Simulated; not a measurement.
# Fe2N2, PBE +U: a self-consistent calculation at fixed positions

Program: an electronic-structure code (development build), plane waves with its own PAW datasets. The cell is a known structure type with other elements put in, at an estimated volume. It was generated, and needn't be a real material.

## Input

Lengths are in Å, energies in eV and positions fractional. Keys for the starting density, mixing and convergence are left out.

```yaml
crystal:
  lattice:
    - [4.20045616, 2.10022808, 2.10022808]
    - [2.10022808, 4.20045616, 2.10022808]
    - [2.10022808, 2.10022808, 4.20045616]
  symmetry: { detect: false, time_reversal: true }
  atoms:
    - { symbol: Fe, position: [0.0, 0.0, 0.0], spin: 5.0 }
    - { symbol: Fe, position: [0.5, 0.5, 0.5], spin: 5.0 }
    - { symbol: "N", position: [0.25, 0.25, 0.25] }
    - { symbol: "N", position: [0.75, 0.75, 0.75] }
kpoints:
  mp_grid: { grid: [7, 7, 7], shift: [0.0, 0.0, 0.0] }
magnetization:
  spin_polarized: true
scf:
  occupations: { method: gaussian, width: 0.0272 }
hamiltonian:
  pseudopotentials: { kind: paw }
  xc: pbe
  hubbard:
    projectors: all-electron-ortho-atomic
    sites: [{ species: Fe, l: d, u_eff: 6.63 }]
basis:
  ecutwfc: 420
```

## Result

- Free energy: -9721.5866 eV per cell, -2430.3966 eV per atom (its zero depends on the PAW datasets)
- Energy extrapolated to zero smearing: -9721.5862 eV per cell
- Valence electrons: 42
- k-points at the start of the run: 172
- Spin: collinear
- Total spin moment of the cell: about 6.0 μB

Electrons near each atom are the smooth valence density's integral over a sphere (radii in Å: Fe 1.40, N 1.02). The spheres may overlap, only waves up to 11 Å⁻¹ are summed, and the values aren't ionic charges. The spin moments are the program's own, from other spheres that don't overlap.

| Atom | Electrons | Spin moment, μB |
|---|---|---|
| Fe 1 | 15.91 | 3.14 |
| Fe 2 | 15.90 | 3.15 |
| N 3 | 4.91 | -0.38 |
| N 4 | 4.91 | -0.38 |

Long-wave Fourier components of the smooth valence density, as its integral over the cell times exp(-iG·r), in electrons:

| h k l | d, Å | Re | Im |
|---|---|---|---|
| 0 1 0 | 2.533 | 0.08 | 0.00 |
| 0 0 1 | 2.533 | 0.12 | 0.00 |
| 1 0 1 | 2.425 | 14.2 | 0.00 |
| 0 1 1 | 2.425 | 14.1 | 0.00 |
| 1 1 0 | 2.425 | 14.3 | 0.00 |
| 2 2 2 | 2.425 | 14.2 | 0.00 |
| 1 1 2 | 2.100 | 22.1 | 0.00 |
| 1 2 1 | 2.100 | 22.1 | 0.00 |
| 2 1 1 | 2.100 | 22.0 | 0.00 |
| 1 2 2 | 1.927 | -0.05 | 0.00 |
| 2 1 2 | 1.927 | 0.03 | 0.00 |
| 2 2 1 | 1.927 | -0.16 | 0.00 |
| 2 2 3 | 1.617 | 0.17 | 0.00 |
| 2 3 2 | 1.617 | -0.15 | 0.00 |

This state isn't known to be the ground state.
